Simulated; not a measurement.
# Fe3La, r2SCAN with spin-orbit coupling: a self-consistent calculation at fixed positions

Program: an electronic-structure code (development build), plane waves with its own PAW datasets. The cell is a known structure type with other elements put in, then strained and with its atoms displaced. It was generated, and needn't be a real material.

## Input

Lengths are in Å, energies in eV and positions fractional. Keys for the starting density, mixing and convergence are left out.

```yaml
crystal:
  lattice:
    - [-0.008113, 3.189222, 3.276015]
    - [3.204157, 0.007795, 3.260107]
    - [3.29102, 3.260177, -0.079069]
  atoms:
    - { symbol: Fe, position: [0.227332, 0.280864, 0.290185] }
    - { symbol: Fe, position: [0.717745, 0.751806, 0.768605] }
    - { symbol: La, position: [0.975599, 0.994934, 0.994161] }
    - { symbol: Fe, position: [0.495006, 0.463118, 0.576971] }
kpoints:
  mp_grid: { grid: [5, 5, 5], shift: [0.5, 0.0, 0.5] }
magnetization:
  noncollinear: true
  spin_orbit: true
scf:
  occupations: { method: fermi_dirac }
hamiltonian:
  pseudopotentials: { kind: paw_fr }
  xc: r2scan
basis:
  ecutwfc: 500
```

## Result

- Free energy: -19698.5966 eV per cell, -4924.6491 eV per atom (its zero depends on the PAW datasets)
- Energy extrapolated to zero smearing: -19698.3892 eV per cell
- Valence electrons: 59
- k-points at the start of the run: 63
- Spin: spinor wavefunctions, with every site's spin moment under 0.01 μB

Electrons near each atom are the smooth valence density's integral over a sphere (radii in Å: Fe 1.40, La 1.40). The spheres may overlap, only waves up to 11 Å⁻¹ are summed, and the values aren't ionic charges.

| Atom | Electrons |
|---|---|
| Fe 1 | 15.52 |
| Fe 2 | 15.53 |
| La 3 | 8.51 |
| Fe 4 | 15.41 |

Long-wave Fourier components of the smooth valence density, as its integral over the cell times exp(-iG·r), in electrons:

| h k l | d, Å | Re | Im |
|---|---|---|---|
| 0 0 1 | 3.855 | -7.40 | 6.56 |
| 1 0 0 | 3.744 | -8.02 | 0.32 |
| 1 1 1 | 3.734 | -2.24 | 3.48 |
| 0 1 0 | 3.720 | -9.19 | -2.53 |
| 1 1 0 | 3.306 | -7.66 | 2.35 |
| 0 1 1 | 3.250 | -6.51 | 4.06 |
| 1 0 1 | 3.220 | -8.60 | -4.10 |
| 1 0 -1 | 2.352 | 28.9 | 11.8 |
| 0 1 -1 | 2.329 | 28.6 | 7.84 |
| 1 1 2 | 2.315 | 27.1 | -11.1 |
| 1 2 1 | 2.285 | 29.3 | -3.27 |
| 2 1 1 | 2.285 | 29.7 | 0.07 |
| 1 -1 0 | 2.260 | 29.2 | 3.47 |
| 1 1 -1 | 2.017 | -5.63 | -5.73 |

A later search on this cell and these settings reached a lower state, so the state above isn't the ground state.
